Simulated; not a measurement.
# BaHGeGa, a composed functional: a self-consistent calculation at fixed positions

Program: an electronic-structure code (development build), plane waves with its own PAW datasets. The cell is a known structure type with other elements put in, at an estimated volume. It was generated, and needn't be a real material.

## Input

Lengths are in Å, energies in eV and positions fractional. Keys for the starting density, mixing and convergence are left out.

```yaml
crystal:
  lattice:
    - [4.367367, 0.0, 0.0]
    - [-2.183684, 3.782253, 0.0]
    - [0.0, 0.0, 5.351002]
  atoms:
    - { symbol: Ba, position: [0.0, 0.0, 0.0] }
    - { symbol: H, position: [0.6667, 0.3333, 0.8759] }
    - { symbol: Ge, position: [0.3333, 0.6667, 0.4555] }
    - { symbol: Ga, position: [0.6667, 0.3333, 0.5423] }
kpoints:
  mp_grid: { grid: [5, 5, 4], shift: [0.0, 0.0, 0.0] }
magnetization:
  spin_polarized: false
scf:
  occupations: { method: gaussian, width: 0.1192 }
  lower_state_search: "off"
hamiltonian:
  pseudopotentials: { kind: paw }
  xc: { exchange: r2scan, correlation: pbesol }
basis:
  ecutwfc: 500
```

## Result

- Free energy: -14097.0390 eV per cell, -3524.2597 eV per atom (its zero depends on the PAW datasets)
- Energy extrapolated to zero smearing: -14097.0390 eV per cell
- Valence electrons: 38
- k-points at the start of the run: 33
- Spin: not polarised

Electrons near each atom are the smooth valence density's integral over a sphere (radii in Å: Ba 1.40, H 0.66, Ge 1.40, Ga 1.40). The spheres may overlap, only waves up to 11 Å⁻¹ are summed, and the values aren't ionic charges.

| Atom | Electrons |
|---|---|
| Ba 1 | 7.36 |
| H 2 | 0.69 |
| Ge 3 | 13.05 |
| Ga 4 | 12.13 |

Long-wave Fourier components of the smooth valence density, as its integral over the cell times exp(-iG·r), in electrons:

| h k l | d, Å | Re | Im |
|---|---|---|---|
| 0 0 1 | 5.351 | -15.4 | 0.22 |
| 0 1 0 | 3.782 | -6.20 | 0.02 |
| 1 0 0 | 3.782 | -6.20 | -0.02 |
| 1 -1 0 | 3.782 | -6.21 | 0.02 |
| 0 1 1 | 3.089 | 17.5 | -1.09 |
| 0 1 -1 | 3.089 | 7.54 | -0.90 |
| 1 0 1 | 3.089 | 7.54 | 0.90 |
| 1 0 -1 | 3.089 | 17.5 | 1.09 |
| 1 -1 1 | 3.089 | 17.5 | -1.09 |
| 1 -1 -1 | 3.089 | 7.55 | -0.90 |
| 0 0 2 | 2.675 | 17.6 | 1.15 |
| 0 1 2 | 2.184 | -11.3 | -0.39 |
| 0 1 -2 | 2.184 | 1.30 | 0.53 |
| 1 0 2 | 2.184 | 1.30 | -0.53 |

This state isn't known to be the ground state.
